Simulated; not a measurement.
# K2Se3Nb2, a composed functional: a self-consistent calculation at fixed positions

Program: an electronic-structure code (development build), plane waves with its own PAW datasets. The cell is a crystal's, with a point defect. It was generated, and needn't be a real material.

## Input

Lengths are in Å, energies in eV and positions fractional. Keys for the starting density, mixing and convergence are left out.

```yaml
crystal:
  lattice:
    - [3.508002, -0.006456, -0.001069]
    - [-1.759592, 3.01441, 0.032211]
    - [-0.005236, 0.179102, 16.381157]
  atoms:
    - { symbol: K, position: [0.115859, 0.083885, 0.003872] }
    - { symbol: K, position: [0.000124, 0.96722, 0.529527] }
    - { symbol: Se, position: [0.402581, 0.744097, 0.149185] }
    - { symbol: Se, position: [0.569674, 0.278452, 0.646156] }
    - { symbol: Se, position: [0.730969, 0.377587, 0.84486] }
    - { symbol: Nb, position: [0.051368, 0.06554, 0.244338] }
    - { symbol: Nb, position: [0.863341, 0.96965, 0.753325] }
kpoints:
  mp_grid: { grid: [6, 6, 2], shift: [0.5, 0.5, 0.5] }
magnetization:
  spin_polarized: false
scf:
  occupations: { method: fermi_dirac }
  lower_state_search: "off"
hamiltonian:
  pseudopotentials: { kind: paw }
  xc:
    exchange: { pbe: { weight: 1.0, kappa: 0.893, mu: 0.1099 } }
    correlation: pbesol
basis:
  ecutwfc: 420
```

## Result

- Free energy: -28250.2136 eV per cell, -4035.7448 eV per atom (its zero depends on the PAW datasets)
- Energy extrapolated to zero smearing: -28250.1649 eV per cell
- Valence electrons: 92
- k-points at the start of the run: 36
- Spin: not polarised

Electrons near each atom are the smooth valence density's integral over a sphere (radii in Å: K 1.40, Se 1.40, Nb 1.40). The spheres may overlap, only waves up to 11 Å⁻¹ are summed, and the values aren't ionic charges.

| Atom | Electrons |
|---|---|
| K 1 | 7.93 |
| K 2 | 8.04 |
| Se 3 | 15.28 |
| Se 4 | 15.30 |
| Se 5 | 15.45 |
| Nb 6 | 11.18 |
| Nb 7 | 11.60 |

Long-wave Fourier components of the smooth valence density, as its integral over the cell times exp(-iG·r), in electrons:

| h k l | d, Å | Re | Im |
|---|---|---|---|
| 0 0 1 | 16.378 | 9.48 | 14.3 |
| 0 0 2 | 8.189 | -22.0 | -18.6 |
| 0 0 3 | 5.460 | -14.6 | 7.06 |
| 0 0 4 | 4.095 | -2.67 | 0.63 |
| 0 0 5 | 3.276 | 7.27 | -7.51 |
| 1 -1 0 | 3.036 | 6.62 | -7.41 |
| 1 0 0 | 3.026 | -0.52 | 8.97 |
| 0 1 0 | 3.011 | 11.9 | -10.4 |
| 1 -1 -1 | 2.991 | -24.5 | 10.5 |
| 1 0 1 | 2.981 | -25.7 | -6.53 |
| 1 -1 1 | 2.979 | 14.4 | 3.67 |
| 0 1 1 | 2.972 | 15.8 | -1.21 |
| 1 0 -1 | 2.970 | 24.0 | -1.06 |
| 0 1 -1 | 2.950 | -22.7 | 11.3 |

This state isn't known to be the ground state.
